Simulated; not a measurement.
# ReAsO4, a composed functional: a self-consistent calculation at fixed positions

Program: an electronic-structure code (development build), plane waves with its own PAW datasets. The cell is a known structure type with other elements put in, then strained and with its atoms displaced. It was generated, and needn't be a real material.

## Input

Lengths are in Å, energies in eV and positions fractional. Keys for the starting density, mixing and convergence are left out.

```yaml
crystal:
  lattice:
    - [-2.552235, 2.550379, 3.481282]
    - [2.495775, -2.48371, 3.390418]
    - [2.507269, 2.438744, -3.432083]
  atoms:
    - { symbol: Re, position: [0.00232, 0.000108, 0.001088], spin: 2.0 }
    - { symbol: As, position: [0.245324, 0.748625, 0.48804], spin: 0.0 }
    - { symbol: O, position: [0.385022, 0.344376, 0.506167], spin: 0.0 }
    - { symbol: O, position: [0.64871, 0.155938, 0.040345], spin: 0.0 }
    - { symbol: O, position: [0.846688, 0.879089, 0.491915], spin: 0.0 }
    - { symbol: O, position: [0.117802, 0.608449, 0.967209], spin: 0.0 }
kpoints:
  mp_grid: { grid: [5, 5, 5], shift: [0, 0, 0] }
magnetization:
  spin_polarized: true
scf:
  occupations: { method: fermi_dirac, width: 0.0134 }
hamiltonian:
  pseudopotentials: { kind: paw }
  xc: { exchange: pbesol, correlation: pbesol, exx: { coeff: 0.331 } }
basis:
  ecutwfc: 420
```

## Result

- Free energy: -17857.8121 eV per cell, -2976.3020 eV per atom (its zero depends on the PAW datasets)
- Energy extrapolated to zero smearing: -17857.8121 eV per cell
- Valence electrons: 54
- k-points at the start of the run: 63
- Spin: collinear
- Total spin moment of the cell: about 0.0 μB

Electrons near each atom are the smooth valence density's integral over a sphere (radii in Å: Re 1.40, As 1.40, O 0.95). The spheres may overlap, only waves up to 11 Å⁻¹ are summed, and the values aren't ionic charges. The spin moments are the program's own, from other spheres that don't overlap.

| Atom | Electrons | Spin moment, μB |
|---|---|---|
| Re 1 | 13.78 | -0.01 |
| As 2 | 13.80 | 0.00 |
| O 3 | 5.59 | -0.01 |
| O 4 | 5.55 | 0.01 |
| O 5 | 5.59 | 0.03 |
| O 6 | 5.61 | 0.01 |

Long-wave Fourier components of the smooth valence density, as its integral over the cell times exp(-iG·r), in electrons:

| h k l | d, Å | Re | Im |
|---|---|---|---|
| 1 0 -1 | 4.075 | 10.3 | 9.88 |
| 1 0 0 | 4.074 | 10.3 | -10.0 |
| 0 1 0 | 4.013 | 9.71 | 9.57 |
| 0 1 -1 | 4.000 | 8.71 | -9.64 |
| 1 -1 0 | 3.564 | -1.70 | -0.53 |
| 0 0 1 | 3.501 | -1.69 | -1.16 |
| 1 1 -1 | 3.435 | 0.38 | 0.37 |
| 2 0 -1 | 2.505 | 15.4 | -15.6 |
| 1 -1 -1 | 2.501 | 0.33 | -0.38 |
| 1 -1 1 | 2.494 | 0.27 | 1.06 |
| 1 1 0 | 2.455 | 14.5 | 15.1 |
| 1 1 -2 | 2.449 | 14.2 | 14.0 |
| 0 2 -1 | 2.442 | 15.5 | -15.2 |
| 2 -1 -1 | 2.155 | 7.27 | -8.52 |

This state isn't known to be the ground state.
